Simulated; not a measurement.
# S2Ir4, PBEsol: a self-consistent calculation at fixed positions

Program: an electronic-structure code (development build), plane waves with its own PAW datasets. The cell is a known structure type with other elements put in, then strained and with its atoms displaced. It was generated, and needn't be a real material.

## Input

Lengths are in Å, energies in eV and positions fractional. Keys for the starting density, mixing and convergence are left out.

```yaml
crystal:
  lattice:
    - [-0.000773, 3.547533, 3.546814]
    - [3.546984, -0.001075, 3.547115]
    - [3.546976, 3.547827, -0.001067]
  atoms:
    - { symbol: S, position: [0.977779, 0.992653, 0.011817] }
    - { symbol: S, position: [0.309362, 0.23584, 0.2143] }
    - { symbol: Ir, position: [0.64862, 0.599101, 0.644547] }
    - { symbol: Ir, position: [0.120517, 0.589915, 0.628249] }
    - { symbol: Ir, position: [0.610931, 0.647534, 0.12233] }
    - { symbol: Ir, position: [0.618355, 0.07165, 0.670136] }
kpoints:
  mp_grid: { grid: [5, 5, 5], shift: [0.0, 0.0, 0.0] }
magnetization:
  spin_polarized: false
scf:
  occupations: { method: fermi_dirac }
  lower_state_search: "off"
hamiltonian:
  pseudopotentials: { kind: paw }
  xc: pbesol
basis:
  ecutwfc: 420
```

## Result

- Free energy: -48956.8964 eV per cell, -8159.4827 eV per atom (its zero depends on the PAW datasets)
- Energy extrapolated to zero smearing: -48956.7689 eV per cell
- Valence electrons: 80
- k-points at the start of the run: 63
- Spin: not polarised

Electrons near each atom are the smooth valence density's integral over a sphere (radii in Å: S 1.32, Ir 1.40). The spheres may overlap, only waves up to 11 Å⁻¹ are summed, and the values aren't ionic charges.

| Atom | Electrons |
|---|---|
| S 1 | 5.06 |
| S 2 | 5.09 |
| Ir 3 | 16.55 |
| Ir 4 | 16.47 |
| Ir 5 | 16.62 |
| Ir 6 | 16.66 |

Long-wave Fourier components of the smooth valence density, as its integral over the cell times exp(-iG·r), in electrons:

| h k l | d, Å | Re | Im |
|---|---|---|---|
| 0 1 0 | 4.097 | -12.9 | 15.1 |
| 0 0 1 | 4.097 | -8.87 | 17.3 |
| 1 0 0 | 4.097 | -14.8 | 15.0 |
| 1 1 1 | 4.095 | -10.1 | -16.8 |
| 1 0 1 | 3.548 | -7.11 | 1.38 |
| 1 1 0 | 3.547 | -7.44 | 0.31 |
| 0 1 1 | 3.547 | 3.65 | -0.94 |
| 0 1 -1 | 2.509 | 4.43 | 0.74 |
| 1 -1 0 | 2.509 | 3.06 | 2.72 |
| 1 0 -1 | 2.509 | 2.63 | 0.85 |
| 1 1 2 | 2.508 | 3.30 | 2.51 |
| 2 1 1 | 2.508 | 3.58 | 1.27 |
| 1 2 1 | 2.508 | 3.20 | -1.42 |
| 1 -1 1 | 2.140 | 8.87 | -9.85 |

This state isn't known to be the ground state.
